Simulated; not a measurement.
# Zn4Lu2, a composed functional: a self-consistent calculation at fixed positions

Program: an electronic-structure code (development build), plane waves with its own PAW datasets. The cell is a known structure type with other elements put in, at an estimated volume, with no exact symmetry. It was generated, and needn't be a real material.

## Input

Lengths are in Å, energies in eV and positions fractional. Keys for the starting density, mixing and convergence are left out.

```yaml
crystal:
  lattice:
    - [-0.0054659, 3.96826471, 3.7716427]
    - [3.97761738, 0.00061248, 3.76556432]
    - [3.83617804, 3.82074598, 0.14205182]
  atoms:
    - { symbol: Zn, position: [0.623537, 0.618028, 0.633648] }
    - { symbol: Zn, position: [0.125089, 0.62177, 0.618449] }
    - { symbol: Zn, position: [0.623849, 0.627227, 0.113168] }
    - { symbol: Zn, position: [0.60936, 0.131851, 0.629991] }
    - { symbol: Lu, position: [0.993119, 0.000408, 0.010144] }
    - { symbol: Lu, position: [0.256592, 0.246332, 0.261351] }
kpoints:
  mp_grid: { grid: [4, 4, 4], shift: [0.5, 0.5, 0.5] }
magnetization:
  spin_polarized: false
scf:
  occupations: { method: methfessel_paxton, width: 0.0354 }
  lower_state_search: "off"
hamiltonian:
  pseudopotentials: { kind: paw }
  xc: { exchange: { rpw86: 0.45, slater: 0.55 }, correlation: vwn5 }
basis:
  ecutwfc: 420
```

## Result

- Free energy: -42572.4013 eV per cell, -7095.4002 eV per atom (its zero depends on the PAW datasets)
- Energy extrapolated to zero smearing: -42572.4013 eV per cell
- Valence electrons: 98
- k-points at the start of the run: 32
- Spin: not polarised

Electrons near each atom are the smooth valence density's integral over a sphere (radii in Å: Zn 1.40, Lu 1.40). The spheres may overlap, only waves up to 11 Å⁻¹ are summed, and the values aren't ionic charges.

| Atom | Electrons |
|---|---|
| Zn 1 | 11.38 |
| Zn 2 | 11.38 |
| Zn 3 | 11.40 |
| Zn 4 | 11.38 |
| Lu 5 | 22.90 |
| Lu 6 | 22.91 |

Long-wave Fourier components of the smooth valence density, as its integral over the cell times exp(-iG·r), in electrons:

| h k l | d, Å | Re | Im |
|---|---|---|---|
| 1 1 1 | 4.479 | 9.31 | 4.71 |
| 1 0 0 | 4.479 | 4.67 | -6.28 |
| 0 1 0 | 4.469 | 6.14 | -7.05 |
| 0 0 1 | 4.257 | 5.53 | -6.59 |
| 0 1 1 | 3.905 | 0.61 | -0.42 |
| 1 0 1 | 3.890 | -0.85 | 1.76 |
| 1 1 0 | 3.694 | -0.28 | 1.12 |
| 1 -1 0 | 2.811 | 32.9 | -1.40 |
| 1 2 1 | 2.734 | 32.2 | -0.61 |
| 2 1 1 | 2.734 | 32.1 | -0.77 |
| 1 1 2 | 2.704 | 31.9 | -3.90 |
| 1 0 -1 | 2.635 | 31.3 | 4.52 |
| 0 1 -1 | 2.627 | 31.3 | 3.82 |
| 0 2 1 | 2.383 | 25.6 | 23.7 |

This state isn't known to be the ground state.
